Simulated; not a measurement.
# F11ONa2Tl4Rh2, a composed functional: a self-consistent calculation at fixed positions

Program: an electronic-structure code (development build), plane waves with its own PAW datasets. The cell is a crystal's, with a point defect. It was generated, and needn't be a real material.

## Input

Lengths are in Å, energies in eV and positions fractional. Keys for the starting density, mixing and convergence are left out.

```yaml
crystal:
  lattice:
    - [-4.036229, -0.061079, 4.202116]
    - [4.402915, -0.060852, 4.568802]
    - [0.000227, 8.483494, -0.121932]
  atoms:
    - { symbol: F, position: [0.266506, 0.730564, 0.497782] }
    - { symbol: F, position: [0.774933, 0.235806, 0.999414] }
    - { symbol: O, position: [0.98356, 0.001218, 0.23745] }
    - { symbol: F, position: [0.491687, 0.492318, 0.723591] }
    - { symbol: F, position: [0.231506, 0.767584, 0.000909] }
    - { symbol: F, position: [0.706348, 0.26358, 0.495865] }
    - { symbol: F, position: [0.016137, 0.000774, 0.769744] }
    - { symbol: F, position: [0.500785, 0.495681, 0.268982] }
    - { symbol: F, position: [0.221088, 0.237652, 0.005657] }
    - { symbol: F, position: [0.729375, 0.72774, 0.502788] }
    - { symbol: F, position: [0.245648, 0.271342, 0.497505] }
    - { symbol: F, position: [0.753245, 0.782412, 0.006345] }
    - { symbol: Na, position: [0.011841, 0.983434, 0.486667] }
    - { symbol: Na, position: [0.510418, 0.515684, 0.998664] }
    - { symbol: Tl, position: [0.990035, 0.503649, 0.238143] }
    - { symbol: Tl, position: [0.51904, 0.008936, 0.758769] }
    - { symbol: Tl, position: [0.988967, 0.49954, 0.751423] }
    - { symbol: Tl, position: [0.500303, 0.990803, 0.255579] }
    - { symbol: Rh, position: [0.992655, 0.012589, 0.998636] }
    - { symbol: Rh, position: [0.504171, 0.49421, 0.494902] }
kpoints:
  mp_grid: { grid: [3, 3, 2], shift: [0.0, 0.5, 0.0] }
magnetization:
  spin_polarized: false
scf:
  occupations: { method: fermi_dirac }
  lower_state_search: "off"
hamiltonian:
  pseudopotentials: { kind: paw }
  xc: { exchange: rpbe, correlation: lda }
total_charge: 1
basis:
  ecutwfc: 420
```

## Result

- Free energy: -71748.6769 eV per cell, -3587.4338 eV per atom (its zero depends on the PAW datasets)
- Energy extrapolated to zero smearing: -71748.5017 eV per cell
- Valence electrons: 186
- k-points at the start of the run: 10
- Spin: not polarised

Electrons near each atom are the smooth valence density's integral over a sphere (radii in Å: F 0.96, O 0.95, Na 1.40, Tl 1.40, Rh 1.40). The spheres may overlap, only waves up to 11 Å⁻¹ are summed, and the values aren't ionic charges.

| Atom | Electrons |
|---|---|
| F 1 | 6.72 |
| F 2 | 6.76 |
| O 3 | 5.46 |
| F 4 | 6.73 |
| F 5 | 6.70 |
| F 6 | 6.76 |
| F 7 | 6.72 |
| F 8 | 6.74 |
| F 9 | 6.70 |
| F 10 | 6.69 |
| F 11 | 6.67 |
| F 12 | 6.70 |
| Na 13 | 8.46 |
| Na 14 | 8.35 |
| Tl 15 | 11.10 |
| Tl 16 | 11.11 |
| Tl 17 | 11.11 |
| Tl 18 | 11.09 |
| Rh 19 | 16.57 |
| Rh 20 | 16.72 |

Long-wave Fourier components of the smooth valence density, as its integral over the cell times exp(-iG·r), in electrons:

| h k l | d, Å | Re | Im |
|---|---|---|---|
| 0 0 1 | 8.481 | 0.57 | -0.87 |
| 0 1 0 | 6.339 | -1.05 | -0.51 |
| 1 0 0 | 5.821 | -1.01 | 2.96 |
| 0 1 -1 | 5.125 | 19.7 | -1.42 |
| 0 1 1 | 5.032 | 22.2 | 0.10 |
| 1 0 -1 | 4.845 | 21.6 | 0.94 |
| 1 0 1 | 4.755 | 21.7 | 2.72 |
| 1 1 0 | 4.372 | 28.7 | -0.96 |
| 0 0 2 | 4.240 | 31.0 | 2.52 |
| 1 -1 0 | 4.208 | 28.7 | 1.30 |
| 1 1 -1 | 3.932 | -0.39 | -3.24 |
| 1 1 1 | 3.842 | -2.26 | -2.52 |
| 1 -1 -1 | 3.772 | -2.31 | 5.57 |
| 1 -1 1 | 3.767 | -1.09 | 5.33 |

This state isn't known to be the ground state.
